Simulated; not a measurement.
# O6Ge2Cu2, r2SCAN: a self-consistent calculation at fixed positions

Program: an electronic-structure code (development build), plane waves with its own PAW datasets. The cell is strained, with displaced atoms. It was generated, and needn't be a real material.

## Input

Lengths are in Å, energies in eV and positions fractional. Keys for the starting density, mixing and convergence are left out.

```yaml
crystal:
  lattice:
    - [4.799498, -0.133006, 0.078713]
    - [-0.234321, 8.530536, 0.127739]
    - [0.048265, 0.044459, 2.99236]
  atoms:
    - { symbol: O, position: [0.279175, 0.083759, 0.477902] }
    - { symbol: O, position: [0.702305, 0.932848, 0.444232] }
    - { symbol: O, position: [0.309573, 0.428531, 0.520443] }
    - { symbol: O, position: [0.717519, 0.588944, 0.484643] }
    - { symbol: Ge, position: [0.091763, 0.268793, 0.502979] }
    - { symbol: Ge, position: [0.92509, 0.720087, 0.480868] }
    - { symbol: O, position: [0.89166, 0.256174, 0.010765] }
    - { symbol: O, position: [0.117328, 0.737995, 0.997096] }
    - { symbol: Cu, position: [0.491159, 0.993759, 0.018444] }
    - { symbol: Cu, position: [0.507323, 0.491828, 0.059364] }
kpoints:
  mp_grid: { grid: [4, 2, 6], shift: [0.0, 0.5, 0.0] }
magnetization:
  spin_polarized: false
scf:
  occupations: { method: cold, width: 0.1034 }
  lower_state_search: "off"
hamiltonian:
  pseudopotentials: { kind: paw }
  xc: r2scan
basis:
  ecutwfc: 500
```

## Result

- Free energy: -25272.9607 eV per cell, -2527.2961 eV per atom (its zero depends on the PAW datasets)
- Energy extrapolated to zero smearing: -25272.9553 eV per cell
- Valence electrons: 102
- k-points at the start of the run: 24
- Spin: not polarised

Electrons near each atom are the smooth valence density's integral over a sphere (radii in Å: O 0.95, Ge 1.40, Cu 1.40). The spheres may overlap, only waves up to 11 Å⁻¹ are summed, and the values aren't ionic charges.

| Atom | Electrons |
|---|---|
| O 1 | 5.69 |
| O 2 | 5.65 |
| O 3 | 5.96 |
| O 4 | 6.16 |
| Ge 5 | 14.84 |
| Ge 6 | 15.74 |
| O 7 | 5.80 |
| O 8 | 5.84 |
| Cu 9 | 19.18 |
| Cu 10 | 19.62 |

Long-wave Fourier components of the smooth valence density, as the integral over the cell of the density times exp(-iG·r), in electrons:

| h k l | d, Å | Re | Im |
|---|---|---|---|
| 0 1 0 | 8.518 | -4.39 | -0.36 |
| 1 0 0 | 4.792 | -11.0 | -1.31 |
| 1 -1 0 | 4.280 | 10.6 | -2.17 |
| 0 2 0 | 4.259 | 12.8 | -0.20 |
| 1 1 0 | 4.080 | -16.2 | -1.00 |
| 1 -2 0 | 3.276 | -58.4 | 6.13 |
| 1 2 0 | 3.099 | -52.0 | -3.86 |
| 0 0 1 | 2.990 | 0.41 | -10.2 |
| 0 1 1 | 2.849 | 4.73 | 1.79 |
| 0 3 0 | 2.839 | 10.4 | 0.29 |
| 0 1 -1 | 2.794 | 1.81 | -1.59 |
| 1 0 1 | 2.576 | -28.0 | 6.42 |
| 1 -3 0 | 2.505 | 19.5 | 0.07 |
| 1 0 -1 | 2.499 | -32.6 | -5.27 |

This state isn't known to be the ground state.
